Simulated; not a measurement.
# Te6B2, LDA: a self-consistent calculation at fixed positions

Program: an electronic-structure code (development build), plane waves with its own PAW datasets. The cell is a known structure type with other elements put in, at an estimated volume, with no exact symmetry. It was generated, and needn't be a real material.

## Input

Lengths are in Å, energies in eV and positions fractional. Keys for the starting density, mixing and convergence are left out.

```yaml
crystal:
  lattice:
    - [6.73686257, 0.04886598, 0.06370393]
    - [-3.32611287, 5.56021286, 0.01438088]
    - [0.06825875, 0.05720258, 7.15685919]
  atoms:
    - { symbol: Te, position: [0.331451, 0.009017, 0.26426] }
    - { symbol: Te, position: [0.311669, 0.317882, 0.739632] }
    - { symbol: Te, position: [0.965369, 0.306935, 0.295747] }
    - { symbol: Te, position: [0.680715, 0.997067, 0.754313] }
    - { symbol: Te, position: [0.665576, 0.652873, 0.243217] }
    - { symbol: Te, position: [0.987623, 0.672599, 0.762276] }
    - { symbol: B, position: [0.336305, 0.654648, 0.247741] }
    - { symbol: B, position: [0.632923, 0.332642, 0.757797] }
kpoints:
  mp_grid: { grid: [3, 3, 3], shift: [0.5, 0.5, 0.5] }
magnetization:
  spin_polarized: false
scf:
  occupations: { method: methfessel_paxton, width: 0.2936 }
  lower_state_search: "off"
hamiltonian:
  pseudopotentials: { kind: paw }
  xc: lda
basis:
  ecutwfc: 420
```

## Result

- Free energy: -41256.1936 eV per cell, -5157.0242 eV per atom (its zero depends on the PAW datasets)
- Energy extrapolated to zero smearing: -41256.1943 eV per cell
- Valence electrons: 102
- k-points at the start of the run: 14
- Spin: not polarised

Electrons near each atom are the smooth valence density's integral over a sphere (radii in Å: Te 1.40, B 1.15). The spheres may overlap, only waves up to 11 Å⁻¹ are summed, and the values aren't ionic charges.

| Atom | Electrons |
|---|---|
| Te 1 | 13.93 |
| Te 2 | 14.03 |
| Te 3 | 13.89 |
| Te 4 | 13.91 |
| Te 5 | 13.97 |
| Te 6 | 13.94 |
| B 7 | 2.46 |
| B 8 | 2.58 |

Long-wave Fourier components of the smooth valence density, as its integral over the cell times exp(-iG·r), in electrons:

| h k l | d, Å | Re | Im |
|---|---|---|---|
| 0 0 1 | 7.155 | -3.99 | 0.59 |
| 1 0 0 | 5.805 | -0.43 | 3.30 |
| 1 -1 0 | 5.731 | 1.11 | -1.50 |
| 0 1 0 | 5.584 | 0.13 | -2.51 |
| 1 0 1 | 4.563 | -3.66 | 4.61 |
| 1 -1 1 | 4.490 | 2.80 | -0.46 |
| 1 -1 -1 | 4.456 | 0.28 | -4.75 |
| 1 0 -1 | 4.455 | -0.53 | -0.93 |
| 0 1 1 | 4.437 | 1.87 | 5.70 |
| 0 1 -1 | 4.368 | -1.88 | 4.62 |
| 0 0 2 | 3.578 | -64.9 | 7.71 |
| 2 -1 0 | 3.368 | -28.3 | -1.73 |
| 1 1 0 | 3.278 | -24.7 | -2.33 |
| 1 -2 0 | 3.238 | -27.8 | 1.08 |

This state isn't known to be the ground state.
